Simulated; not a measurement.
# S6Tl6Ge2, a composed functional: a self-consistent calculation at fixed positions

Program: an electronic-structure code (development build), plane waves with its own PAW datasets. The cell is a known structure type with other elements put in, at an estimated volume. It was generated, and needn't be a real material.

## Input

Lengths are in Å, energies in eV and positions fractional. Keys for the starting density, mixing and convergence are left out.

```yaml
crystal:
  lattice:
    - [5.55831, 0.0, 0.0]
    - [0.0, 9.902654, 0.0]
    - [-0.965966, 0.0, 6.761821]
  atoms:
    - { symbol: S, position: [0.6772, 0.25, 0.4384] }
    - { symbol: S, position: [0.3228, 0.75, 0.5616] }
    - { symbol: Tl, position: [0.7298, 0.5553, 0.329] }
    - { symbol: Tl, position: [0.2702, 0.0553, 0.671] }
    - { symbol: Tl, position: [0.2702, 0.4447, 0.671] }
    - { symbol: Tl, position: [0.7298, 0.9447, 0.329] }
    - { symbol: Ge, position: [0.396, 0.25, 0.254] }
    - { symbol: Ge, position: [0.604, 0.75, 0.746] }
    - { symbol: S, position: [0.2461, 0.0858, 0.1722] }
    - { symbol: S, position: [0.7539, 0.5858, 0.8278] }
    - { symbol: S, position: [0.7539, 0.9142, 0.8278] }
    - { symbol: S, position: [0.2461, 0.4142, 0.1722] }
    - { symbol: Tl, position: [0.8232, 0.25, 0.9746] }
    - { symbol: Tl, position: [0.1768, 0.75, 0.0254] }
kpoints:
  mp_grid: { grid: [3, 2, 3], shift: [0.0, 0.0, 0.0] }
magnetization:
  spin_polarized: false
scf:
  occupations: { method: gaussian, width: 0.0295 }
  lower_state_search: "off"
hamiltonian:
  pseudopotentials: { kind: paw }
  xc: { exchange: r2scan, correlation: pbe }
basis:
  ecutwfc: 500
```

## Result

- Free energy: -82778.1929 eV per cell, -5912.7281 eV per atom (its zero depends on the PAW datasets)
- Energy extrapolated to zero smearing: -82778.1895 eV per cell
- Valence electrons: 142
- k-points at the start of the run: 10
- Spin: not polarised

Electrons near each atom are the smooth valence density's integral over a sphere (radii in Å: S 1.32, Tl 1.40, Ge 1.40). The spheres may overlap, only waves up to 11 Å⁻¹ are summed, and the values aren't ionic charges.

| Atom | Electrons |
|---|---|
| S 1 | 5.76 |
| S 2 | 5.76 |
| Tl 3 | 11.15 |
| Tl 4 | 11.15 |
| Tl 5 | 11.15 |
| Tl 6 | 11.15 |
| Ge 7 | 14.83 |
| Ge 8 | 14.83 |
| S 9 | 5.75 |
| S 10 | 5.75 |
| S 11 | 5.75 |
| S 12 | 5.75 |
| Tl 13 | 11.16 |
| Tl 14 | 11.16 |

Long-wave Fourier components of the smooth valence density, as its integral over the cell times exp(-iG·r), in electrons:

| h k l | d, Å | Re | Im |
|---|---|---|---|
| 0 0 1 | 6.762 | 0.25 | 0.00 |
| 0 1 1 | 5.584 | -20.7 | 0.00 |
| 0 1 -1 | 5.584 | 20.7 | 0.00 |
| 1 0 0 | 5.502 | -19.1 | 0.00 |
| 0 2 0 | 4.951 | -13.6 | 0.00 |
| 1 1 0 | 4.810 | -11.1 | 0.00 |
| 1 -1 0 | 4.810 | 11.1 | 0.00 |
| 1 0 -1 | 4.598 | 10.4 | 0.00 |
| 1 1 -1 | 4.170 | -7.17 | 0.00 |
| 1 -1 -1 | 4.170 | 7.17 | 0.00 |
| 1 0 1 | 4.000 | 17.6 | 0.00 |
| 0 2 1 | 3.995 | -19.4 | 0.00 |
| 0 2 -1 | 3.995 | -19.4 | 0.00 |
| 1 1 1 | 3.709 | 28.9 | 0.00 |

This state isn't known to be the ground state.
